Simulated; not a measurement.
# Ir2Co4, PBE with spin-orbit coupling: a self-consistent calculation at fixed positions

Program: an electronic-structure code (development build), plane waves with its own PAW datasets. The cell is a known structure type with other elements put in, at an estimated volume. It was generated, and needn't be a real material.

## Input

Lengths are in Å, energies in eV and positions fractional. Keys for the starting density, mixing and convergence are left out.

```yaml
crystal:
  lattice:
    - [0.0, 3.290073, 3.290073]
    - [3.290073, 0.0, 3.290073]
    - [3.290073, 3.290073, 0.0]
  atoms:
    - { symbol: Ir, position: [0.0, 0.0, 0.0] }
    - { symbol: Ir, position: [0.25, 0.25, 0.25] }
    - { symbol: Co, position: [0.625, 0.625, 0.625] }
    - { symbol: Co, position: [0.125, 0.625, 0.625] }
    - { symbol: Co, position: [0.625, 0.625, 0.125] }
    - { symbol: Co, position: [0.625, 0.125, 0.625] }
kpoints:
  mp_grid: { grid: [5, 5, 5], shift: [0.0, 0.0, 0.0] }
magnetization:
  noncollinear: true
  spin_orbit: true
scf:
  occupations: { method: gaussian, width: 0.0361 }
hamiltonian:
  pseudopotentials: { kind: paw_fr }
  xc: pbe
basis:
  ecutwfc: 420
```

## Result

- Free energy: -44438.6484 eV per cell, -7406.4414 eV per atom (its zero depends on the PAW datasets)
- Energy extrapolated to zero smearing: -44438.6432 eV per cell
- Valence electrons: 102
- k-points at the start of the run: 10
- Spin: spinor wavefunctions, with every site's spin moment under 0.01 μB

Electrons near each atom are the smooth valence density's integral over a sphere (radii in Å: Ir 1.40, Co 1.39). The spheres may overlap, only waves up to 11 Å⁻¹ are summed, and the values aren't ionic charges.

| Atom | Electrons |
|---|---|
| Ir 1 | 15.87 |
| Ir 2 | 15.87 |
| Co 3 | 17.25 |
| Co 4 | 17.25 |
| Co 5 | 17.25 |
| Co 6 | 17.25 |

Long-wave Fourier components of the smooth valence density, as its integral over the cell times exp(-iG·r), in electrons:

| h k l | d, Å | Re | Im |
|---|---|---|---|
| 0 0 1 | 3.799 | -7.76 | 7.76 |
| 0 1 0 | 3.799 | -7.76 | 7.76 |
| 1 0 0 | 3.799 | -7.76 | 7.76 |
| 1 1 1 | 3.799 | -7.76 | -7.76 |
| 0 1 -1 | 2.326 | 14.5 | 0.00 |
| 1 0 -1 | 2.326 | 14.5 | 0.00 |
| 1 1 2 | 2.326 | 14.5 | 0.00 |
| 1 2 1 | 2.326 | 14.5 | 0.00 |
| 1 -1 0 | 2.326 | 14.5 | 0.00 |
| 2 1 1 | 2.326 | 14.5 | 0.00 |
| 0 1 2 | 1.984 | 18.9 | 18.9 |
| 0 2 1 | 1.984 | 18.9 | 18.9 |
| 1 0 2 | 1.984 | 18.9 | 18.9 |
| 1 1 -1 | 1.984 | 18.9 | -18.9 |

A later search on this cell and these settings reached a state 103 meV per atom lower, so the state above isn't the ground state.
